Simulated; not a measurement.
# Au4Sr2O8, BLYP: a self-consistent calculation at fixed positions

Program: an electronic-structure code (development build), plane waves with its own PAW datasets. The cell is strained, with displaced atoms. It was generated, and needn't be a real material.

## Input

Lengths are in Å, energies in eV and positions fractional. Keys for the starting density, mixing and convergence are left out.

```yaml
crystal:
  lattice:
    - [-0.008861, 6.403534, -0.054411]
    - [6.272178, -0.008861, 0.026151]
    - [3.110148, 3.242092, -5.193407]
  atoms:
    - { symbol: Au, position: [0.496354, 0.498669, 0.002106] }
    - { symbol: Au, position: [0.98409, 0.480805, 0.520346] }
    - { symbol: Au, position: [0.00184, 0.508267, 0.997335] }
    - { symbol: Au, position: [0.990181, 0.981026, 0.516613] }
    - { symbol: Sr, position: [0.375468, 0.13008, 0.744975] }
    - { symbol: Sr, position: [0.624499, 0.872551, 0.24967] }
    - { symbol: O, position: [0.349604, 0.467261, 0.349998] }
    - { symbol: O, position: [0.967612, 0.304061, 0.851388] }
    - { symbol: O, position: [0.80235, 0.17727, 0.365934] }
    - { symbol: O, position: [0.687562, 0.841373, 0.850464] }
    - { symbol: O, position: [0.647853, 0.549153, 0.639746] }
    - { symbol: O, position: [0.045219, 0.703176, 0.1461] }
    - { symbol: O, position: [0.212742, 0.818244, 0.63672] }
    - { symbol: O, position: [0.30869, 0.160818, 0.148464] }
kpoints:
  mp_grid: { grid: [4, 4, 4], shift: [0.0, 0.5, 0.0] }
magnetization:
  spin_polarized: false
scf:
  occupations: { method: fermi_dirac }
  lower_state_search: "off"
hamiltonian:
  pseudopotentials: { kind: paw }
  xc: blyp
basis:
  ecutwfc: 420
```

## Result

- Free energy: -64368.0643 eV per cell, -4597.7189 eV per atom (its zero depends on the PAW datasets)
- Energy extrapolated to zero smearing: -64368.0636 eV per cell
- Valence electrons: 144
- k-points at the start of the run: 32
- Spin: not polarised

Electrons near each atom are the smooth valence density's integral over a sphere (radii in Å: Au 1.40, Sr 1.40, O 0.95). The spheres may overlap, only waves up to 11 Å⁻¹ are summed, and the values aren't ionic charges.

| Atom | Electrons |
|---|---|
| Au 1 | 18.21 |
| Au 2 | 18.05 |
| Au 3 | 18.06 |
| Au 4 | 18.19 |
| Sr 5 | 8.00 |
| Sr 6 | 8.00 |
| O 7 | 5.63 |
| O 8 | 5.67 |
| O 9 | 5.61 |
| O 10 | 5.71 |
| O 11 | 5.63 |
| O 12 | 5.62 |
| O 13 | 5.63 |
| O 14 | 5.66 |

Long-wave Fourier components of the smooth valence density, as the integral over the cell of the density times exp(-iG·r), in electrons:

| h k l | d, Å | Re | Im |
|---|---|---|---|
| 1 0 1 | 5.488 | -24.8 | 0.46 |
| 1 0 0 | 5.405 | 24.5 | 1.34 |
| 0 1 0 | 5.385 | -25.1 | 1.23 |
| 0 1 1 | 5.345 | -25.2 | 0.15 |
| 0 0 1 | 5.179 | -0.87 | 3.58 |
| 1 -1 0 | 4.487 | 1.11 | 0.26 |
| 1 1 1 | 4.474 | -0.18 | 0.85 |
| 1 -1 1 | 3.421 | 7.86 | -0.90 |
| 1 1 2 | 3.396 | 8.77 | 0.32 |
| 1 1 0 | 3.376 | -7.56 | 0.34 |
| 1 -1 -1 | 3.361 | -6.91 | 0.70 |
| 2 0 1 | 3.201 | 9.97 | -1.53 |
| 0 2 1 | 3.136 | -10.5 | -3.45 |
| 1 0 2 | 3.061 | 17.8 | -1.89 |

This state isn't known to be the ground state.
